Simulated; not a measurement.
# FeSi2S4, r2SCAN: a self-consistent calculation at fixed positions

Program: an electronic-structure code (development build), plane waves with its own PAW datasets. The cell is a known structure type with other elements put in, then strained and with its atoms displaced. It was generated, and needn't be a real material.

## Input

Lengths are in Å, energies in eV and positions fractional. Keys for the starting density, mixing and convergence are left out.

```yaml
crystal:
  lattice:
    - [3.727129, 0.008698, -0.001867]
    - [-1.856032, 3.198914, 0.000696]
    - [-0.006161, -0.000907, 12.192858]
  atoms:
    - { symbol: Fe, position: [0.001451, 0.028566, 0.503656] }
    - { symbol: Si, position: [0.355929, 0.721061, 0.204611] }
    - { symbol: Si, position: [0.632116, 0.240401, 0.781743] }
    - { symbol: S, position: [0.318768, 0.638116, 0.873505] }
    - { symbol: S, position: [0.64043, 0.333651, 0.127165] }
    - { symbol: S, position: [0.326763, 0.673042, 0.390765] }
    - { symbol: S, position: [0.680668, 0.333373, 0.60628] }
kpoints:
  mp_grid: { grid: [6, 6, 2], shift: [0.5, 0.5, 0.0] }
magnetization:
  spin_polarized: false
scf:
  occupations: { method: fermi_dirac }
  lower_state_search: "off"
hamiltonian:
  pseudopotentials: { kind: paw }
  xc: r2scan
basis:
  ecutwfc: 500
```

## Result

- Free energy: -9386.7868 eV per cell, -1340.9695 eV per atom (its zero depends on the PAW datasets)
- Energy extrapolated to zero smearing: -9386.7058 eV per cell
- Valence electrons: 48
- k-points at the start of the run: 36
- Spin: not polarised

Electrons near each atom are the smooth valence density's integral over a sphere (radii in Å: Fe 1.40, Si 1.40, S 1.32). The spheres may overlap, only waves up to 11 Å⁻¹ are summed, and the values aren't ionic charges.

| Atom | Electrons |
|---|---|
| Fe 1 | 15.38 |
| Si 2 | 3.38 |
| Si 3 | 3.35 |
| S 4 | 5.28 |
| S 5 | 5.38 |
| S 6 | 5.33 |
| S 7 | 5.44 |

Long-wave Fourier components of the smooth valence density, as its integral over the cell times exp(-iG·r), in electrons:

| h k l | d, Å | Re | Im |
|---|---|---|---|
| 0 0 1 | 12.193 | -14.8 | 0.32 |
| 0 0 2 | 6.096 | 11.5 | -1.02 |
| 0 0 3 | 4.064 | -17.6 | 0.70 |
| 1 0 0 | 3.228 | 4.63 | -0.50 |
| 1 -1 0 | 3.215 | 4.40 | 2.05 |
| 0 1 0 | 3.203 | 5.42 | -2.40 |
| 1 0 -1 | 3.121 | -10.8 | -1.05 |
| 1 0 1 | 3.120 | -13.5 | 0.41 |
| 1 -1 -1 | 3.109 | -11.4 | -1.94 |
| 1 -1 1 | 3.108 | -10.3 | -1.94 |
| 0 1 -1 | 3.098 | -13.5 | 1.80 |
| 0 1 1 | 3.098 | -9.69 | 2.16 |
| 0 0 4 | 3.048 | 2.21 | -1.01 |
| 1 0 -2 | 2.854 | 4.22 | 0.00 |

This state isn't known to be the ground state.
